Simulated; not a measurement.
# Tm2Ta2O8, r2SCAN: a self-consistent calculation at fixed positions

Program: an electronic-structure code (development build), plane waves with its own PAW datasets. The cell is a known structure type with other elements put in, at an estimated volume. It was generated, and needn't be a real material.

## Input

Lengths are in Å, energies in eV and positions fractional. Keys for the starting density, mixing and convergence are left out.

```yaml
crystal:
  lattice:
    - [5.13803, 0.0, 0.0]
    - [0.0, 5.480559, 0.0]
    - [-0.600229, 0.0, 5.292457]
  atoms:
    - { symbol: Tm, position: [0.5, 0.73345, 0.25] }
    - { symbol: Tm, position: [0.5, 0.26655, 0.75] }
    - { symbol: Ta, position: [0.0, 0.1945, 0.25] }
    - { symbol: Ta, position: [0.0, 0.8055, 0.75] }
    - { symbol: O, position: [0.2491, 0.4171, 0.3987] }
    - { symbol: O, position: [0.7509, 0.4171, 0.1013] }
    - { symbol: O, position: [0.7509, 0.5829, 0.6013] }
    - { symbol: O, position: [0.2491, 0.5829, 0.8987] }
    - { symbol: O, position: [0.2316, 0.0617, 0.0041] }
    - { symbol: O, position: [0.7684, 0.0617, 0.4959] }
    - { symbol: O, position: [0.7684, 0.9383, 0.9959] }
    - { symbol: O, position: [0.2316, 0.9383, 0.5041] }
kpoints:
  mp_grid: { grid: [4, 4, 4], shift: [0.5, 0.5, 0.0] }
magnetization:
  spin_polarized: false
scf:
  occupations: { method: methfessel_paxton, width: 0.0502 }
  lower_state_search: standard
hamiltonian:
  pseudopotentials: { kind: paw }
  xc: r2scan
basis:
  ecutwfc: 500
```

## Result

- Free energy: -50299.4498 eV per cell, -4191.6208 eV per atom (its zero depends on the PAW datasets)
- Energy extrapolated to zero smearing: -50299.4476 eV per cell
- Valence electrons: 120
- k-points at the start of the run: 16
- Spin: not polarised

Electrons near each atom are the smooth valence density's integral over a sphere (radii in Å: Tm 1.40, Ta 1.40, O 0.95). The spheres may overlap, only waves up to 11 Å⁻¹ are summed, and the values aren't ionic charges.

| Atom | Electrons |
|---|---|
| Tm 1 | 20.79 |
| Tm 2 | 20.79 |
| Ta 3 | 11.83 |
| Ta 4 | 11.83 |
| O 5 | 5.79 |
| O 6 | 5.79 |
| O 7 | 5.79 |
| O 8 | 5.79 |
| O 9 | 5.79 |
| O 10 | 5.79 |
| O 11 | 5.79 |
| O 12 | 5.79 |

Long-wave Fourier components of the smooth valence density, as its integral over the cell times exp(-iG·r), in electrons:

| h k l | d, Å | Re | Im |
|---|---|---|---|
| 0 1 0 | 5.481 | 3.95 | 0.00 |
| 1 0 0 | 5.105 | -17.0 | 0.00 |
| 0 1 1 | 3.807 | 13.6 | 0.00 |
| 0 1 -1 | 3.807 | -13.6 | 0.00 |
| 1 1 0 | 3.736 | 11.0 | 0.00 |
| 1 -1 0 | 3.736 | 11.0 | 0.00 |
| 1 1 -1 | 3.178 | 45.5 | 0.00 |
| 1 -1 -1 | 3.178 | -45.5 | 0.00 |
| 1 1 1 | 2.940 | -42.1 | 0.00 |
| 1 -1 1 | 2.940 | 42.1 | 0.00 |
| 0 2 0 | 2.740 | -17.1 | 0.00 |
| 0 0 2 | 2.646 | -18.6 | 0.00 |
| 2 0 0 | 2.553 | 6.97 | 0.00 |
| 1 0 -2 | 2.466 | 5.22 | 0.00 |

This state isn't known to be the ground state.
